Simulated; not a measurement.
# CsBH4, PBE with spin-orbit coupling: a self-consistent calculation at fixed positions

Program: an electronic-structure code (development build), plane waves with its own PAW datasets. The cell is a known structure type with other elements put in, at an estimated volume. It was generated, and needn't be a real material.

## Input

Lengths are in Å, energies in eV and positions fractional. Keys for the starting density, mixing and convergence are left out.

```yaml
crystal:
  lattice:
    - [2.692512, 2.575339, 0.0]
    - [2.692512, -2.575339, 0.0]
    - [0.0, 0.0, -3.922272]
  atoms:
    - { symbol: Cs, position: [0.0, 0.0, 0.0] }
    - { symbol: B, position: [0.5, 0.5, 0.5] }
    - { symbol: H, position: [0.501, 0.259, 0.673] }
    - { symbol: H, position: [0.499, 0.741, 0.673] }
    - { symbol: H, position: [0.259, 0.501, 0.327] }
    - { symbol: H, position: [0.741, 0.499, 0.327] }
kpoints:
  mp_grid: { grid: [5, 5, 5], shift: [0.5, 0.5, 0.5] }
magnetization:
  noncollinear: true
  spin_orbit: true
scf:
  occupations: { method: gaussian, width: 0.0438 }
hamiltonian:
  pseudopotentials: { kind: paw_fr }
  xc: pbe
basis:
  ecutwfc: 420
```

## Result

- Free energy: -5894.5721 eV per cell, -982.4287 eV per atom (its zero depends on the PAW datasets)
- Energy extrapolated to zero smearing: -5894.5721 eV per cell
- Valence electrons: 16
- k-points at the start of the run: 27
- Spin: spinor wavefunctions, with every site's spin moment under 0.01 μB

Electrons near each atom are the smooth valence density's integral over a sphere (radii in Å: Cs 1.40, B 1.15, H 0.66). The spheres may overlap, only waves up to 11 Å⁻¹ are summed, and the values aren't ionic charges.

| Atom | Electrons |
|---|---|
| Cs 1 | 6.81 |
| B 2 | 4.11 |
| H 3 | 0.88 |
| H 4 | 0.88 |
| H 5 | 0.88 |
| H 6 | 0.88 |

Long-wave Fourier components of the smooth valence density, as its integral over the cell times exp(-iG·r), in electrons:

| h k l | d, Å | Re | Im |
|---|---|---|---|
| 0 0 1 | 3.922 | 0.97 | 0.00 |
| 0 1 0 | 3.722 | 0.60 | 0.00 |
| 1 0 0 | 3.722 | 0.60 | 0.00 |
| 0 1 1 | 2.700 | 4.29 | 1.12 |
| 0 1 -1 | 2.700 | 4.29 | -1.12 |
| 1 0 1 | 2.700 | 4.29 | -1.12 |
| 1 0 -1 | 2.700 | 4.29 | 1.12 |
| 1 1 0 | 2.692 | 3.82 | 0.00 |
| 1 -1 0 | 2.575 | 3.39 | 0.00 |
| 1 1 1 | 2.220 | 0.33 | 0.00 |
| 1 1 -1 | 2.220 | 0.33 | 0.00 |
| 1 -1 1 | 2.153 | 0.25 | 0.00 |
| 1 -1 -1 | 2.153 | 0.25 | 0.00 |
| 0 0 2 | 1.961 | 0.04 | 0.00 |

This state isn't known to be the ground state.
